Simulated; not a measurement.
# Na4Li2Hg10, a composed functional: a self-consistent calculation at fixed positions

Program: an electronic-structure code (development build), plane waves with its own PAW datasets. The cell is a known structure type with other elements put in, at an estimated volume, with no exact symmetry. It was generated, and needn't be a real material.

## Input

Lengths are in Å, energies in eV and positions fractional. Keys for the starting density, mixing and convergence are left out.

```yaml
crystal:
  lattice:
    - [7.382838, 0.0, 0.0]
    - [0.030321, 6.589173, 0.0]
    - [-0.085697, -0.03036, 8.046545]
  atoms:
    - { symbol: Na, position: [0.49545, 0.00225, 0.18151] }
    - { symbol: Na, position: [0.02583, 0.48207, 0.4611] }
    - { symbol: Na, position: [0.56436, 0.03491, 0.69607] }
    - { symbol: Na, position: [0.9121, 0.53198, 0.92556] }
    - { symbol: Li, position: [0.3583, 0.57751, 0.90071] }
    - { symbol: Li, position: [0.10081, 0.05054, 0.81772] }
    - { symbol: Hg, position: [0.5152, 0.49078, 0.44723] }
    - { symbol: Hg, position: [0.00263, 0.97837, 0.16534] }
    - { symbol: Hg, position: [0.15118, 0.72784, 0.71837] }
    - { symbol: Hg, position: [0.87746, 0.23911, 0.6975] }
    - { symbol: Hg, position: [0.69406, 0.76303, 0.44098] }
    - { symbol: Hg, position: [0.33234, 0.20189, 0.44857] }
    - { symbol: Hg, position: [0.17832, 0.67985, 0.16638] }
    - { symbol: Hg, position: [0.82849, 0.25392, 0.18515] }
    - { symbol: Hg, position: [0.34582, 0.22999, 0.92446] }
    - { symbol: Hg, position: [0.61765, 0.75596, 0.93765] }
kpoints:
  mp_grid: { grid: [3, 3, 3], shift: [0.5, 0.5, 0.5] }
magnetization:
  spin_polarized: false
scf:
  occupations: { method: fermi_dirac }
  lower_state_search: "off"
hamiltonian:
  pseudopotentials: { kind: paw }
  xc: { exchange: r2scan, correlation: pbe }
basis:
  ecutwfc: 500
```

## Result

- Free energy: -144616.5464 eV per cell, -9038.5342 eV per atom (its zero depends on the PAW datasets)
- Energy extrapolated to zero smearing: -144616.4635 eV per cell
- Valence electrons: 242
- k-points at the start of the run: 14
- Spin: not polarised

Electrons near each atom are the smooth valence density's integral over a sphere (radii in Å: Na 1.40, Li 1.40, Hg 1.40). The spheres may overlap, only waves up to 11 Å⁻¹ are summed, and the values aren't ionic charges.

| Atom | Electrons |
|---|---|
| Na 1 | 8.42 |
| Na 2 | 8.40 |
| Na 3 | 8.46 |
| Na 4 | 8.49 |
| Li 5 | 3.43 |
| Li 6 | 3.36 |
| Hg 7 | 19.07 |
| Hg 8 | 19.08 |
| Hg 9 | 18.64 |
| Hg 10 | 18.64 |
| Hg 11 | 18.86 |
| Hg 12 | 18.78 |
| Hg 13 | 18.78 |
| Hg 14 | 18.89 |
| Hg 15 | 18.65 |
| Hg 16 | 18.65 |

Long-wave Fourier components of the smooth valence density, as its integral over the cell times exp(-iG·r), in electrons:

| h k l | d, Å | Re | Im |
|---|---|---|---|
| 0 0 1 | 8.046 | 1.00 | -10.4 |
| 1 0 0 | 7.382 | 1.06 | -0.14 |
| 0 1 0 | 6.589 | 0.42 | -0.35 |
| 1 0 -1 | 5.469 | 12.7 | -1.90 |
| 1 0 1 | 5.411 | 19.5 | -9.38 |
| 0 1 -1 | 5.107 | 15.9 | 13.8 |
| 0 1 1 | 5.089 | 19.3 | 3.81 |
| 1 1 0 | 4.927 | -1.86 | 2.41 |
| 1 -1 0 | 4.905 | -0.36 | 3.21 |
| 1 1 -1 | 4.221 | 2.63 | 13.8 |
| 1 -1 -1 | 4.196 | -13.9 | 15.2 |
| 1 1 1 | 4.183 | 8.27 | -16.9 |
| 1 -1 1 | 4.180 | -16.1 | -10.9 |
| 0 0 2 | 4.023 | 3.14 | 2.01 |

This state isn't known to be the ground state.
